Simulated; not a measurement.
# GaCo3, a composed functional: a self-consistent calculation at fixed positions

Program: an electronic-structure code (development build), plane waves with its own PAW datasets. The cell is a known structure type with other elements put in, then strained and with its atoms displaced. It was generated, and needn't be a real material.

## Input

Lengths are in Å, energies in eV and positions fractional. Keys for the starting density, mixing and convergence are left out.

```yaml
crystal:
  lattice:
    - [-0.008322, 2.867477, 2.849357]
    - [2.904613, -0.01445, 2.855486]
    - [2.871416, 2.840409, 0.018747]
  atoms:
    - { symbol: Ga, position: [0.550239, 0.498794, 0.54706] }
    - { symbol: Co, position: [0.225316, 0.160649, 0.290091] }
    - { symbol: Co, position: [0.683723, 0.764536, 0.755294] }
    - { symbol: Co, position: [0.069685, 0.946801, 0.980327] }
kpoints:
  mp_grid: { grid: [5, 5, 6], shift: [0.5, 0.5, 0.0] }
magnetization:
  spin_polarized: false
scf:
  occupations: { method: fermi_dirac }
  lower_state_search: "off"
hamiltonian:
  pseudopotentials: { kind: paw }
  xc:
    exchange: { pbe: { weight: 1.0, kappa: 0.507, mu: 0.2683 } }
    correlation: lda
basis:
  ecutwfc: 420
```

## Result

- Free energy: -19326.7286 eV per cell, -4831.6822 eV per atom (its zero depends on the PAW datasets)
- Energy extrapolated to zero smearing: -19326.5812 eV per cell
- Valence electrons: 64
- k-points at the start of the run: 76
- Spin: not polarised

Electrons near each atom are the smooth valence density's integral over a sphere (radii in Å: Ga 1.40, Co 1.39). The spheres may overlap, only waves up to 11 Å⁻¹ are summed, and the values aren't ionic charges.

| Atom | Electrons |
|---|---|
| Ga 1 | 12.86 |
| Co 2 | 17.05 |
| Co 3 | 17.37 |
| Co 4 | 17.17 |

Long-wave Fourier components of the smooth valence density, as its integral over the cell times exp(-iG·r), in electrons:

| h k l | d, Å | Re | Im |
|---|---|---|---|
| 0 1 0 | 3.329 | 11.3 | 6.29 |
| 1 0 0 | 3.320 | -0.46 | -3.62 |
| 1 1 1 | 3.307 | 3.24 | 4.89 |
| 0 0 1 | 3.278 | 1.07 | 4.83 |
| 0 1 1 | 2.892 | -4.49 | 0.69 |
| 1 0 1 | 2.861 | -4.76 | -12.4 |
| 1 1 0 | 2.843 | -0.27 | -16.1 |
| 1 -1 0 | 2.049 | 31.2 | -8.15 |
| 1 2 1 | 2.036 | 29.4 | 9.71 |
| 2 1 1 | 2.021 | 28.3 | 2.46 |
| 1 1 2 | 2.019 | 32.7 | 0.45 |
| 1 0 -1 | 2.019 | 32.8 | 2.75 |
| 0 1 -1 | 2.012 | 32.3 | 10.5 |
| 0 2 1 | 1.750 | -8.31 | 4.94 |

This state isn't known to be the ground state.
